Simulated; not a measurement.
# Sc2Ir2Si2, PBEsol +U with spin-orbit coupling: a self-consistent calculation at fixed positions

Program: an electronic-structure code (development build), plane waves with its own PAW datasets. The cell is a known structure type with other elements put in, at an estimated volume. It was generated, and needn't be a real material.

## Input

Lengths are in Å, energies in eV and positions fractional. Keys for the starting density, mixing and convergence are left out.

```yaml
crystal:
  lattice:
    - [4.06234, 0.0, 0.0]
    - [-2.03117, 3.51809, 0.0]
    - [0.0, 0.0, 6.561276]
  atoms:
    - { symbol: Sc, position: [0.0, 0.0, 0.5] }
    - { symbol: Ir, position: [0.6667, 0.3333, 0.2158], spin: 1, spin_axis: [0.0, 0.0, 1.0] }
    - { symbol: Ir, position: [0.6666, 0.3333, 0.7842], spin: 1, spin_axis: [0.0, 0.0, 1.0] }
    - { symbol: Sc, position: [0.0, 0.0, 0.0] }
    - { symbol: Si, position: [0.3333, 0.6667, 0.297] }
    - { symbol: Si, position: [0.3334, 0.6667, 0.703] }
kpoints:
  mp_grid: { grid: [5, 5, 3], shift: [0.0, 0.0, 0.5] }
magnetization:
  noncollinear: true
  spin_orbit: true
scf:
  occupations: { method: fermi_dirac }
hamiltonian:
  pseudopotentials: { kind: paw_fr }
  xc: pbesol
  hubbard:
    projectors: all-electron-ortho-atomic
    sites: [{ species: Ir, l: d, u_eff: 3.27 }]
basis:
  ecutwfc: 420
```

## Result

- Free energy: -29127.0575 eV per cell, -4854.5096 eV per atom (its zero depends on the PAW datasets)
- Energy extrapolated to zero smearing: -29127.0038 eV per cell
- Valence electrons: 64
- k-points at the start of the run: 45
- Spin: spinor wavefunctions, with every site's spin moment under 0.01 μB

Electrons near each atom are the smooth valence density's integral over a sphere (radii in Å: Sc 1.40, Ir 1.40, Si 1.40). The spheres may overlap, only waves up to 11 Å⁻¹ are summed, and the values aren't ionic charges.

| Atom | Electrons |
|---|---|
| Sc 1 | 9.81 |
| Ir 2 | 16.37 |
| Ir 3 | 16.37 |
| Sc 4 | 9.80 |
| Si 5 | 3.88 |
| Si 6 | 3.88 |

Eigenvalues of the Hubbard occupation matrices (spin and orbital together):

- Ir 2 5d: 0.77 0.77 0.79 0.79 0.82 0.82 0.87 0.87 0.89 0.89
- Ir 3 5d: 0.77 0.77 0.79 0.79 0.82 0.82 0.87 0.87 0.89 0.89

Long-wave Fourier components of the smooth valence density, as its integral over the cell times exp(-iG·r), in electrons:

| h k l | d, Å | Re | Im |
|---|---|---|---|
| 0 0 1 | 6.561 | 4.64 | 0.00 |
| 0 1 0 | 3.518 | 1.26 | -17.2 |
| 1 0 0 | 3.518 | 1.25 | 17.2 |
| 1 -1 0 | 3.518 | 1.25 | -17.2 |
| 0 0 2 | 3.281 | -8.43 | 0.00 |
| 0 1 1 | 3.100 | -1.85 | -4.42 |
| 0 1 -1 | 3.100 | -1.85 | -4.42 |
| 1 0 1 | 3.100 | -1.85 | 4.41 |
| 1 0 -1 | 3.100 | -1.85 | 4.42 |
| 1 -1 1 | 3.100 | -1.85 | -4.41 |
| 1 -1 -1 | 3.100 | -1.85 | -4.42 |
| 0 1 2 | 2.399 | 17.4 | 11.4 |
| 0 1 -2 | 2.399 | 17.4 | 11.4 |
| 1 0 2 | 2.399 | 17.4 | -11.4 |

This state isn't known to be the ground state.
